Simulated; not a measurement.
# F8Co2Au2, a composed functional: a self-consistent calculation at fixed positions

Program: an electronic-structure code (development build), plane waves with its own PAW datasets. The cell is a known structure type with other elements put in, then strained and with its atoms displaced. It was generated, and needn't be a real material.

## Input

Lengths are in Å, energies in eV and positions fractional. Keys for the starting density, mixing and convergence are left out.

```yaml
crystal:
  lattice:
    - [0.039233, 5.472194, 0.024996]
    - [5.320448, 0.039233, 0.004294]
    - [2.675847, 2.732468, -5.116885]
  atoms:
    - { symbol: F, position: [0.818438, 0.312102, 0.73299] }
    - { symbol: F, position: [0.308968, 0.457157, 0.73369] }
    - { symbol: F, position: [0.452695, 0.952763, 0.729428] }
    - { symbol: F, position: [0.955985, 0.819379, 0.726131] }
    - { symbol: F, position: [0.684346, 0.541218, 0.267676] }
    - { symbol: F, position: [0.198845, 0.694472, 0.266176] }
    - { symbol: F, position: [0.041424, 0.179028, 0.266482] }
    - { symbol: F, position: [0.539824, 0.033036, 0.274001] }
    - { symbol: Co, position: [0.252939, 0.251116, 0.496971] }
    - { symbol: Co, position: [0.751548, 0.749573, 0.500642] }
    - { symbol: Au, position: [0.511069, 0.014124, 0.991048] }
    - { symbol: Au, position: [0.010331, 0.500338, 0.992687] }
kpoints:
  mp_grid: { grid: [4, 4, 4], shift: [0.5, 0.5, 0.0] }
magnetization:
  spin_polarized: false
scf:
  occupations: { method: cold, width: 0.1394 }
  lower_state_search: "off"
hamiltonian:
  pseudopotentials: { kind: paw }
  xc: { exchange: { slater: 0.62, b88: 0.38 }, correlation: lyp }
basis:
  ecutwfc: 420
```

## Result

- Free energy: -42324.7331 eV per cell, -3527.0611 eV per atom (its zero depends on the PAW datasets)
- Energy extrapolated to zero smearing: -42324.7535 eV per cell
- Valence electrons: 128
- k-points at the start of the run: 32
- Spin: not polarised

Electrons near each atom are the smooth valence density's integral over a sphere (radii in Å: F 0.96, Co 1.39, Au 1.40). The spheres may overlap, only waves up to 11 Å⁻¹ are summed, and the values aren't ionic charges.

| Atom | Electrons |
|---|---|
| F 1 | 6.71 |
| F 2 | 6.72 |
| F 3 | 6.66 |
| F 4 | 6.67 |
| F 5 | 6.66 |
| F 6 | 6.66 |
| F 7 | 6.68 |
| F 8 | 6.69 |
| Co 9 | 15.89 |
| Co 10 | 15.89 |
| Au 11 | 18.35 |
| Au 12 | 18.39 |

Long-wave Fourier components of the smooth valence density, as its integral over the cell times exp(-iG·r), in electrons:

| h k l | d, Å | Re | Im |
|---|---|---|---|
| 0 0 1 | 5.131 | -4.75 | 1.33 |
| 1 0 0 | 4.846 | -0.30 | -0.47 |
| 1 0 1 | 4.810 | -0.03 | 0.66 |
| 0 1 0 | 4.726 | 0.67 | -0.68 |
| 0 1 1 | 4.720 | -0.26 | -1.85 |
| 1 1 1 | 3.842 | -9.23 | 0.64 |
| 1 -1 0 | 3.787 | -8.58 | 1.05 |
| 1 1 0 | 3.087 | -47.0 | 1.89 |
| 1 1 2 | 3.065 | -48.7 | 1.37 |
| 1 -1 -1 | 3.055 | -47.3 | 2.48 |
| 1 -1 1 | 3.039 | -47.6 | -0.56 |
| 1 0 -1 | 2.913 | 0.57 | -0.68 |
| 1 0 2 | 2.889 | 0.41 | -0.56 |
| 0 1 -1 | 2.879 | -0.67 | -0.99 |

This state isn't known to be the ground state.
